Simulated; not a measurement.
# Cd2Tb2F12, PBE: a self-consistent calculation at fixed positions

Program: an electronic-structure code (development build), plane waves with its own PAW datasets. The cell is strained, with displaced atoms. It was generated, and needn't be a real material.

## Input

Lengths are in Å, energies in eV and positions fractional. Keys for the starting density, mixing and convergence are left out.

```yaml
crystal:
  lattice:
    - [5.128926, -0.001934, -0.013109]
    - [-0.001934, 5.176168, -0.006833]
    - [-0.019444, -0.010135, 7.662502]
  atoms:
    - { symbol: Cd, position: [0.010089, 0.00907, 0.496705] }
    - { symbol: Cd, position: [0.00519, 0.000184, 0.999524] }
    - { symbol: Tb, position: [0.482521, 0.5113, 0.76326], spin: 1.41 }
    - { symbol: Tb, position: [0.519665, 0.493088, 0.235896], spin: -1.41 }
    - { symbol: F, position: [0.216299, 0.236999, 0.314664] }
    - { symbol: F, position: [0.72589, 0.213834, 0.834357] }
    - { symbol: F, position: [0.816805, 0.740663, 0.326628] }
    - { symbol: F, position: [0.266622, 0.805247, 0.804132] }
    - { symbol: F, position: [0.782106, 0.72837, 0.682966] }
    - { symbol: F, position: [0.299486, 0.808617, 0.186356] }
    - { symbol: F, position: [0.215831, 0.267092, 0.670071] }
    - { symbol: F, position: [0.746117, 0.214025, 0.162568] }
    - { symbol: F, position: [0.350442, 0.692357, 0.508486] }
    - { symbol: F, position: [0.298857, 0.369673, 0.003199] }
    - { symbol: F, position: [0.632347, 0.283625, 0.498692] }
    - { symbol: F, position: [0.672254, 0.624914, 0.99966] }
kpoints:
  mp_grid: { grid: [4, 4, 3], shift: [0.0, 0.0, 0.5] }
magnetization:
  spin_polarized: true
scf:
  occupations: { method: fermi_dirac, width: 0.0262 }
  lower_state_search: "off"
hamiltonian:
  pseudopotentials: { kind: paw }
  xc: pbe
basis:
  ecutwfc: 420
```

## Result

- Free energy: -46108.4143 eV per cell, -2881.7759 eV per atom (its zero depends on the PAW datasets)
- Valence electrons: 162
- Spin: collinear
- Total spin moment of the cell: about -14.0 μB

Electrons near each atom are the smooth valence density's integral over a sphere (radii in Å: Cd 1.40, Tb 1.40, F 0.96). The spheres may overlap, only waves up to 11 Å⁻¹ are summed, and the values aren't ionic charges. The spin moments are the program's own, from other spheres that don't overlap.

| Atom | Electrons | Spin moment, μB |
|---|---|---|
| Cd 1 | 18.60 | -0.02 |
| Cd 2 | 18.49 | -0.01 |
| Tb 3 | 17.44 | -6.26 |
| Tb 4 | 17.20 | -6.26 |
| F 5 | 6.73 | -0.08 |
| F 6 | 6.74 | -0.08 |
| F 7 | 6.73 | -0.07 |
| F 8 | 6.79 | -0.08 |
| F 9 | 6.73 | -0.10 |
| F 10 | 6.73 | -0.10 |
| F 11 | 6.76 | -0.09 |
| F 12 | 6.79 | -0.08 |
| F 13 | 6.69 | -0.09 |
| F 14 | 6.75 | -0.06 |
| F 15 | 6.68 | -0.08 |
| F 16 | 6.79 | -0.07 |

Long-wave Fourier components of the smooth valence density, as the integral over the cell of the density times exp(-iG·r), in electrons:

| h k l | d, Å | Re | Im |
|---|---|---|---|
| 0 0 1 | 7.662 | 2.79 | -0.01 |
| 0 1 0 | 5.176 | -3.25 | -1.53 |
| 1 0 0 | 5.129 | -6.80 | -2.44 |
| 0 1 -1 | 4.295 | -1.34 | 0.91 |
| 0 1 1 | 4.284 | -6.47 | -2.85 |
| 1 0 -1 | 4.272 | -6.62 | 3.86 |
| 1 0 1 | 4.252 | -0.75 | 1.54 |
| 0 0 2 | 3.831 | -1.03 | -1.06 |
| 1 -1 0 | 3.645 | 58.6 | -1.59 |
| 1 1 0 | 3.642 | 59.9 | -4.44 |
| 1 1 -1 | 3.296 | 8.42 | -1.56 |
| 1 -1 -1 | 3.293 | 4.20 | 2.02 |
| 1 -1 1 | 3.289 | -4.50 | 0.71 |
| 1 1 1 | 3.282 | 3.66 | -0.95 |

This state isn't known to be the ground state. An open f shell has many self-consistent states, and a run often ends in a higher one.
